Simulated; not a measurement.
# Br2I6V2, LDA: a self-consistent calculation at fixed positions

Program: an electronic-structure code (development build), plane waves with its own PAW datasets. The cell is a known structure type with other elements put in, then strained and with its atoms displaced. It was generated, and needn't be a real material.

## Input

Lengths are in Å, energies in eV and positions fractional. Keys for the starting density, mixing and convergence are left out.

```yaml
crystal:
  lattice:
    - [3.948115, 6.820427, 0.004439]
    - [-3.922677, 6.80574, 0.01592]
    - [-0.009573, 0.009801, 6.550307]
  atoms:
    - { symbol: Br, position: [0.294159, 0.359108, 0.245547] }
    - { symbol: Br, position: [0.669324, 0.664749, 0.760882] }
    - { symbol: I, position: [0.170238, 0.669888, 0.76769] }
    - { symbol: I, position: [0.326745, 0.840778, 0.224473] }
    - { symbol: I, position: [0.152165, 0.17733, 0.71917] }
    - { symbol: I, position: [0.829539, 0.338114, 0.245089] }
    - { symbol: I, position: [0.648552, 0.163979, 0.75199] }
    - { symbol: I, position: [0.81095, 0.839858, 0.264143] }
    - { symbol: V, position: [0.996996, 0.998074, 0.006629] }
    - { symbol: V, position: [0.969764, 0.999065, 0.514618] }
kpoints:
  mp_grid: { grid: [3, 3, 3], shift: [0.0, 0.5, 0.0] }
magnetization:
  spin_polarized: false
scf:
  occupations: { method: fermi_dirac }
  lower_state_search: "off"
hamiltonian:
  pseudopotentials: { kind: paw }
  xc: lda
basis:
  ecutwfc: 420
```

## Result

- Free energy: -55244.9429 eV per cell, -5524.4943 eV per atom (its zero depends on the PAW datasets)
- Energy extrapolated to zero smearing: -55244.7373 eV per cell
- Valence electrons: 142
- k-points at the start of the run: 14
- Spin: not polarised

Electrons near each atom are the smooth valence density's integral over a sphere (radii in Å: Br 1.40, I 1.40, V 1.40). The spheres may overlap, only waves up to 11 Å⁻¹ are summed, and the values aren't ionic charges.

| Atom | Electrons |
|---|---|
| Br 1 | 5.89 |
| Br 2 | 5.89 |
| I 3 | 15.02 |
| I 4 | 15.01 |
| I 5 | 15.00 |
| I 6 | 15.00 |
| I 7 | 15.02 |
| I 8 | 15.01 |
| V 9 | 11.84 |
| V 10 | 11.84 |

Long-wave Fourier components of the smooth valence density, as its integral over the cell times exp(-iG·r), in electrons:

| h k l | d, Å | Re | Im |
|---|---|---|---|
| 1 0 0 | 6.827 | 31.3 | 2.32 |
| 1 1 0 | 6.813 | 29.3 | 1.78 |
| 0 1 0 | 6.804 | 31.8 | 0.06 |
| 0 0 1 | 6.550 | 1.10 | 0.45 |
| 1 1 1 | 4.729 | -12.0 | 0.00 |
| 1 0 -1 | 4.729 | -16.7 | -3.54 |
| 0 1 1 | 4.729 | 12.7 | 4.37 |
| 1 0 1 | 4.724 | 12.5 | -3.12 |
| 1 1 -1 | 4.715 | 20.0 | -2.83 |
| 0 1 -1 | 4.710 | -16.0 | 3.98 |
| 2 1 0 | 3.940 | 3.07 | -2.86 |
| 1 -1 0 | 3.935 | 2.55 | 4.60 |
| 1 2 0 | 3.928 | 2.97 | 4.23 |
| 2 0 0 | 3.413 | -20.9 | -1.78 |

This state isn't known to be the ground state.
